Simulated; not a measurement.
# Te2Se4Cd, r2SCAN: a self-consistent calculation at fixed positions

Program: an electronic-structure code (development build), plane waves with its own PAW datasets. The cell is a known structure type with other elements put in, at an estimated volume. It was generated, and needn't be a real material.

## Input

Lengths are in Å, energies in eV and positions fractional. Keys for the starting density, mixing and convergence are left out.

```yaml
crystal:
  lattice:
    - [0.0, 5.681344, 0.0]
    - [5.681344, 0.0, 0.0]
    - [2.840672, 2.840672, -5.495624]
  atoms:
    - { symbol: Te, position: [0.75, 0.25, 0.5] }
    - { symbol: Se, position: [0.3738, 0.4384, 0.7104] }
    - { symbol: Se, position: [0.5616, 0.0842, 0.2896] }
    - { symbol: Se, position: [0.9158, 0.8512, 0.7104] }
    - { symbol: Se, position: [0.1488, 0.6262, 0.2896] }
    - { symbol: Te, position: [0.5, 0.5, 0.0] }
    - { symbol: Cd, position: [0.0, 0.0, 0.0] }
kpoints:
  mp_grid: { grid: [4, 4, 4], shift: [0.0, 0.0, 0.5] }
magnetization:
  spin_polarized: false
scf:
  occupations: { method: fermi_dirac }
  lower_state_search: "off"
hamiltonian:
  pseudopotentials: { kind: paw }
  xc: r2scan
basis:
  ecutwfc: 500
```

## Result

- Free energy: -44166.5526 eV per cell, -6309.5075 eV per atom (its zero depends on the PAW datasets)
- Energy extrapolated to zero smearing: -44166.4890 eV per cell
- Valence electrons: 116
- k-points at the start of the run: 12
- Spin: not polarised

Electrons near each atom are the smooth valence density's integral over a sphere (radii in Å: Te 1.40, Se 1.40, Cd 1.40). The spheres may overlap, only waves up to 11 Å⁻¹ are summed, and the values aren't ionic charges.

| Atom | Electrons |
|---|---|
| Te 1 | 14.22 |
| Se 2 | 15.14 |
| Se 3 | 15.14 |
| Se 4 | 15.14 |
| Se 5 | 15.14 |
| Te 6 | 14.26 |
| Cd 7 | 18.75 |

Long-wave Fourier components of the smooth valence density, as its integral over the cell times exp(-iG·r), in electrons:

| h k l | d, Å | Re | Im |
|---|---|---|---|
| 0 0 1 | 5.496 | 3.54 | 0.00 |
| 0 1 0 | 5.047 | 1.91 | -4.04 |
| 0 1 1 | 5.047 | 1.91 | 4.04 |
| 1 0 0 | 5.047 | 1.91 | 4.04 |
| 1 0 1 | 5.047 | 1.91 | -4.04 |
| 1 1 1 | 4.017 | 13.8 | 0.00 |
| 1 -1 0 | 4.017 | 13.8 | 0.00 |
| 1 1 0 | 3.243 | 34.4 | 42.3 |
| 1 1 2 | 3.243 | 34.4 | -42.3 |
| 1 -1 1 | 3.243 | 34.4 | 42.3 |
| 1 -1 -1 | 3.243 | 34.4 | -42.3 |
| 0 1 2 | 3.079 | 6.98 | -13.1 |
| 0 1 -1 | 3.079 | 6.98 | 13.1 |
| 1 0 2 | 3.079 | 6.98 | 13.1 |

This state isn't known to be the ground state.
